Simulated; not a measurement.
# FeSc3C4, PBE: a self-consistent calculation at fixed positions

Program: an electronic-structure code (development build), plane waves with its own PAW datasets. The cell is strained, with displaced atoms. It was generated, and needn't be a real material.

## Input

Lengths are in Å, energies in eV and positions fractional. Keys for the starting density, mixing and convergence are left out.

```yaml
crystal:
  lattice:
    - [-0.001982, 4.389, -0.00541]
    - [3.392186, -0.001524, 0.003631]
    - [1.688584, 2.201205, -6.084181]
  atoms:
    - { symbol: Fe, position: [0.001991, 0.479806, 0.007028] }
    - { symbol: Sc, position: [0.475581, 0.022248, 0.017345] }
    - { symbol: Sc, position: [0.76779, 0.807364, 0.382231] }
    - { symbol: Sc, position: [0.180793, 0.200238, 0.623773] }
    - { symbol: C, position: [0.449043, 0.61957, 0.753417] }
    - { symbol: C, position: [0.78722, 0.676772, 0.75264] }
    - { symbol: C, position: [0.564069, 0.366214, 0.254216] }
    - { symbol: C, position: [0.217483, 0.401027, 0.240195] }
kpoints:
  mp_grid: { grid: [4, 6, 3], shift: [0.5, 0.0, 0.5] }
magnetization:
  spin_polarized: false
scf:
  occupations: { method: fermi_dirac }
  lower_state_search: "off"
hamiltonian:
  pseudopotentials: { kind: paw }
  xc: pbe
basis:
  ecutwfc: 420
```

## Result

- Free energy: -11894.5095 eV per cell, -1486.8137 eV per atom (its zero depends on the PAW datasets)
- Energy extrapolated to zero smearing: -11894.4366 eV per cell
- Valence electrons: 65
- k-points at the start of the run: 36
- Spin: not polarised

Electrons near each atom are the smooth valence density's integral over a sphere (radii in Å: Fe 1.40, Sc 1.40, C 1.06). The spheres may overlap, only waves up to 11 Å⁻¹ are summed, and the values aren't ionic charges.

| Atom | Electrons |
|---|---|
| Fe 1 | 16.28 |
| Sc 2 | 10.03 |
| Sc 3 | 9.94 |
| Sc 4 | 9.83 |
| C 5 | 4.04 |
| C 6 | 3.99 |
| C 7 | 4.06 |
| C 8 | 3.97 |

Long-wave Fourier components of the smooth valence density, as its integral over the cell times exp(-iG·r), in electrons:

| h k l | d, Å | Re | Im |
|---|---|---|---|
| 0 0 1 | 6.083 | 10.6 | -1.42 |
| 1 0 1 | 4.132 | 9.04 | -0.25 |
| 1 0 0 | 4.125 | 5.37 | -0.47 |
| 0 1 0 | 3.269 | -7.45 | -1.94 |
| 0 1 1 | 3.266 | -7.37 | -2.12 |
| 0 0 2 | 3.042 | 8.97 | -2.44 |
| 1 0 2 | 2.982 | -3.96 | -2.67 |
| 1 0 -1 | 2.975 | -2.50 | -3.42 |
| 1 -1 0 | 2.685 | -0.66 | 2.35 |
| 1 1 1 | 2.683 | -1.63 | 0.70 |
| 0 1 -1 | 2.605 | -8.80 | -2.54 |
| 0 1 2 | 2.599 | -10.3 | -2.23 |
| 1 -1 1 | 2.459 | -22.6 | 0.87 |
| 1 1 0 | 2.455 | -23.5 | -1.44 |

This state isn't known to be the ground state.
